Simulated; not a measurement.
# YAuNi, PBE: a self-consistent calculation at fixed positions

Program: an electronic-structure code (development build), plane waves with its own PAW datasets. The cell is a known structure type with other elements put in, then strained and with its atoms displaced. It was generated, and needn't be a real material.

## Input

Lengths are in Å, energies in eV and positions fractional. Keys for the starting density, mixing and convergence are left out.

```yaml
crystal:
  lattice:
    - [0.01341, 2.906326, 2.924951]
    - [2.923905, 0.012875, 2.925487]
    - [2.919059, 2.902015, 0.01772]
  atoms:
    - { symbol: "Y", position: [0.469119, 0.502671, 0.517936] }
    - { symbol: Au, position: [0.987504, 0.018057, 0.010399] }
    - { symbol: Ni, position: [0.227582, 0.261932, 0.279379] }
kpoints:
  mp_grid: { grid: [5, 5, 5], shift: [0.5, 0.0, 0.5] }
magnetization:
  spin_polarized: false
scf:
  occupations: { method: fermi_dirac }
  lower_state_search: "off"
hamiltonian:
  pseudopotentials: { kind: paw }
  xc: pbe
basis:
  ecutwfc: 420
```

## Result

- Free energy: -22837.9200 eV per cell, -7612.6400 eV per atom (its zero depends on the PAW datasets)
- Energy extrapolated to zero smearing: -22837.8966 eV per cell
- Valence electrons: 48
- k-points at the start of the run: 63
- Spin: not polarised

Electrons near each atom are the smooth valence density's integral over a sphere (radii in Å: Y 1.40, Au 1.40, Ni 1.38). The spheres may overlap, only waves up to 11 Å⁻¹ are summed, and the values aren't ionic charges.

| Atom | Electrons |
|---|---|
| Y 1 | 9.33 |
| Au 2 | 18.24 |
| Ni 3 | 18.27 |

Long-wave Fourier components of the smooth valence density, as its integral over the cell times exp(-iG·r), in electrons:

| h k l | d, Å | Re | Im |
|---|---|---|---|
| 1 1 1 | 3.377 | 8.51 | 12.6 |
| 0 1 0 | 3.357 | 5.67 | -15.7 |
| 1 0 0 | 3.356 | 8.92 | -14.4 |
| 0 0 1 | 3.349 | 4.19 | -14.3 |
| 1 1 0 | 2.916 | 2.96 | -0.39 |
| 0 1 1 | 2.915 | 3.24 | 0.78 |
| 1 0 1 | 2.898 | 2.94 | 1.15 |
| 1 2 1 | 2.068 | 20.8 | -3.50 |
| 2 1 1 | 2.062 | 21.0 | 0.84 |
| 1 1 2 | 2.058 | 20.5 | -4.56 |
| 1 0 -1 | 2.055 | 20.3 | 5.38 |
| 1 -1 0 | 2.052 | 20.6 | 4.31 |
| 0 1 -1 | 2.050 | 20.9 | 1.10 |
| 2 2 1 | 1.764 | 2.92 | -10.6 |

This state isn't known to be the ground state.
